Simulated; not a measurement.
# Sr, a composed functional: a self-consistent calculation at fixed positions

Program: an electronic-structure code (development build), plane waves with its own PAW datasets. The system is an isolated atom, molecule or cluster in a periodic box.

## Input

Lengths are in Å, energies in eV and positions fractional. Keys for the starting density, mixing and convergence are left out.

```yaml
crystal:
  lattice:
    - [10.85229, 0.0, 0.0]
    - [0.0, 10.498447, 0.0]
    - [0.0, 0.0, 11.427589]
  atoms:
    - { symbol: Sr, position: [0.435588, 0.408145, 0.893225] }
kpoints:
  mp_grid: { grid: [1, 1, 1], shift: [0.0, 0.0, 0.0] }
magnetization:
  spin_polarized: false
scf:
  occupations: { method: fermi_dirac }
  lower_state_search: "off"
hamiltonian:
  pseudopotentials: { kind: paw }
  xc:
    exchange: { pbe: { weight: 1.0, kappa: 0.553, mu: 0.1169 } }
    correlation: pbe
basis:
  ecutwfc: 420
```

## Result

- Free energy: -3477.0446 eV per cell, -3477.0446 eV per atom (its zero depends on the PAW datasets)
- Energy extrapolated to zero smearing: -3477.0446 eV per cell
- Valence electrons: 10
- k-points at the start of the run: 1
- Spin: not polarised

Electrons near each atom are the smooth valence density's integral over a sphere (radii in Å: Sr 1.40). The spheres may overlap, only waves up to 11 Å⁻¹ are summed, and the values aren't ionic charges.

| Atom | Electrons |
|---|---|
| Sr 1 | 7.87 |

Long-wave Fourier components of the smooth valence density, as its integral over the cell times exp(-iG·r), in electrons:

| h k l | d, Å | Re | Im |
|---|---|---|---|
| 0 0 1 | 11.428 | 7.19 | 5.71 |
| 1 0 0 | 10.852 | -8.36 | -3.58 |
| 0 1 0 | 10.498 | -7.57 | -4.93 |
| 1 0 1 | 7.869 | -4.01 | -7.43 |
| 1 0 -1 | 7.869 | -8.14 | 2.22 |
| 0 1 1 | 7.731 | -2.66 | -7.95 |
| 0 1 -1 | 7.731 | -8.35 | 0.79 |
| 1 1 0 | 7.545 | 4.62 | 6.92 |
| 1 -1 0 | 7.545 | 8.19 | -1.43 |
| 1 1 1 | 6.297 | -0.64 | 7.76 |
| 1 1 -1 | 6.297 | 7.41 | 2.38 |
| 1 -1 1 | 6.297 | 6.83 | 3.72 |
| 1 -1 -1 | 6.297 | 5.17 | -5.81 |
| 0 0 2 | 5.714 | 1.69 | 7.26 |

This state isn't known to be the ground state.
